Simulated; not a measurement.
# PtDy2B4Al6, r2SCAN: a self-consistent calculation at fixed positions

Program: an electronic-structure code (development build), plane waves with its own PAW datasets. The cell is a known structure type with other elements put in, at an estimated volume. It was generated, and needn't be a real material.

## Input

Lengths are in Å, energies in eV and positions fractional. Keys for the starting density, mixing and convergence are left out.

```yaml
crystal:
  lattice:
    - [1.928358, 3.340011, 0.0]
    - [-1.928358, 3.340011, 0.0]
    - [0.0, -2.226674, 15.686695]
  atoms:
    - { symbol: Pt, position: [0.0, 0.0, 0.0] }
    - { symbol: Dy, position: [0.43376, 0.43386, 0.30138] }
    - { symbol: Dy, position: [0.56624, 0.56614, 0.69862] }
    - { symbol: B, position: [0.13494, 0.13494, 0.40482] }
    - { symbol: B, position: [0.86506, 0.86506, 0.59518] }
    - { symbol: B, position: [0.73418, 0.73408, 0.20244] }
    - { symbol: B, position: [0.26582, 0.26592, 0.79756] }
    - { symbol: Al, position: [0.81488, 0.81478, 0.44454] }
    - { symbol: Al, position: [0.18512, 0.18522, 0.55546] }
    - { symbol: Al, position: [0.68186, 0.68176, 0.04548] }
    - { symbol: Al, position: [0.31814, 0.31824, 0.95452] }
    - { symbol: Al, position: [0.0499, 0.0499, 0.1497] }
    - { symbol: Al, position: [0.9501, 0.9501, 0.8503] }
kpoints:
  mp_grid: { grid: [5, 5, 2], shift: [0.0, 0.0, 0.0] }
magnetization:
  spin_polarized: false
scf:
  occupations: { method: fermi_dirac }
  lower_state_search: standard
hamiltonian:
  pseudopotentials: { kind: paw }
  xc: r2scan
basis:
  ecutwfc: 500
```

## Result

- Free energy: -37635.3366 eV per cell, -2895.0259 eV per atom (its zero depends on the PAW datasets)
- Energy extrapolated to zero smearing: -37635.0656 eV per cell
- Valence electrons: 88
- k-points at the start of the run: 26
- Spin: not polarised

Electrons near each atom are the smooth valence density's integral over a sphere (radii in Å: Pt 1.40, Dy 1.40, B 1.15, Al 1.40). The spheres may overlap, only waves up to 11 Å⁻¹ are summed, and the values aren't ionic charges.

| Atom | Electrons |
|---|---|
| Pt 1 | 18.00 |
| Dy 2 | 17.83 |
| Dy 3 | 17.83 |
| B 4 | 2.70 |
| B 5 | 2.70 |
| B 6 | 2.63 |
| B 7 | 2.63 |
| Al 8 | 2.24 |
| Al 9 | 2.24 |
| Al 10 | 2.99 |
| Al 11 | 2.99 |
| Al 12 | 2.40 |
| Al 13 | 2.40 |

Long-wave Fourier components of the smooth valence density, as its integral over the cell times exp(-iG·r), in electrons:

| h k l | d, Å | Re | Im |
|---|---|---|---|
| 0 0 1 | 15.687 | 5.56 | 0.00 |
| 0 0 2 | 7.843 | -9.06 | 0.00 |
| 0 0 3 | 5.229 | 37.2 | 0.00 |
| 0 0 4 | 3.922 | 19.5 | 0.00 |
| 0 1 0 | 3.332 | -9.46 | 0.00 |
| 1 1 -1 | 3.332 | -9.45 | 0.00 |
| 1 0 0 | 3.332 | -9.45 | 0.00 |
| 0 1 -1 | 3.307 | 25.5 | 0.00 |
| 1 1 0 | 3.307 | 25.5 | 0.00 |
| 1 0 -1 | 3.307 | 25.5 | 0.00 |
| 0 1 1 | 3.213 | 9.12 | 0.00 |
| 1 1 -2 | 3.213 | 9.10 | 0.00 |
| 1 0 1 | 3.213 | 9.10 | 0.00 |
| 0 1 -2 | 3.148 | 21.2 | 0.00 |

This state isn't known to be the ground state.
